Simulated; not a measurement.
# AuCoO2, PBE: a self-consistent calculation at fixed positions

Program: an electronic-structure code (development build), plane waves with its own PAW datasets. The cell is a known structure type with other elements put in, then strained and with its atoms displaced. It was generated, and needn't be a real material.

## Input

Lengths are in Å, energies in eV and positions fractional. Keys for the starting density, mixing and convergence are left out.

```yaml
crystal:
  lattice:
    - [1.53988, 2.653487, 0.006607]
    - [-1.464898, 2.610196, -0.012356]
    - [0.014731, -1.761515, 6.386247]
  atoms:
    - { symbol: Au, position: [0.924384, 0.032371, 0.008814] }
    - { symbol: Co, position: [0.455222, 0.52403, 0.530159] }
    - { symbol: O, position: [0.186769, 0.03418, 0.280341] }
    - { symbol: O, position: [0.784072, 0.880908, 0.664245] }
kpoints:
  mp_grid: { grid: [7, 7, 3], shift: [0.0, 0.5, 0.5] }
magnetization:
  spin_polarized: false
scf:
  occupations: { method: fermi_dirac }
  lower_state_search: "off"
hamiltonian:
  pseudopotentials: { kind: paw }
  xc: pbe
basis:
  ecutwfc: 420
```

## Result

- Free energy: -19405.7967 eV per cell, -4851.4492 eV per atom (its zero depends on the PAW datasets)
- Energy extrapolated to zero smearing: -19405.7449 eV per cell
- Valence electrons: 48
- k-points at the start of the run: 74
- Spin: not polarised

Electrons near each atom are the smooth valence density's integral over a sphere (radii in Å: Au 1.40, Co 1.39, O 0.95). The spheres may overlap, only waves up to 11 Å⁻¹ are summed, and the values aren't ionic charges.

| Atom | Electrons |
|---|---|
| Au 1 | 18.14 |
| Co 2 | 16.89 |
| O 3 | 5.66 |
| O 4 | 5.65 |

Long-wave Fourier components of the smooth valence density, as its integral over the cell times exp(-iG·r), in electrons:

| h k l | d, Å | Re | Im |
|---|---|---|---|
| 0 0 1 | 6.384 | -2.48 | 1.27 |
| 0 0 2 | 3.192 | 17.7 | -8.38 |
| 1 0 0 | 2.620 | 0.23 | 1.64 |
| 1 1 -1 | 2.607 | 6.18 | 1.00 |
| 0 1 0 | 2.550 | 4.97 | 1.58 |
| 1 0 -1 | 2.540 | 24.6 | 9.61 |
| 1 1 0 | 2.535 | 19.4 | 3.62 |
| 0 1 -1 | 2.496 | 21.6 | -0.89 |
| 1 0 1 | 2.322 | 11.9 | 2.71 |
| 1 1 -2 | 2.308 | 13.7 | 8.45 |
| 0 1 1 | 2.258 | 13.4 | -7.93 |
| 1 1 1 | 2.166 | -7.19 | -0.50 |
| 1 0 -2 | 2.165 | -6.87 | -0.45 |
| 0 1 -2 | 2.150 | -8.25 | -2.54 |

This state isn't known to be the ground state.
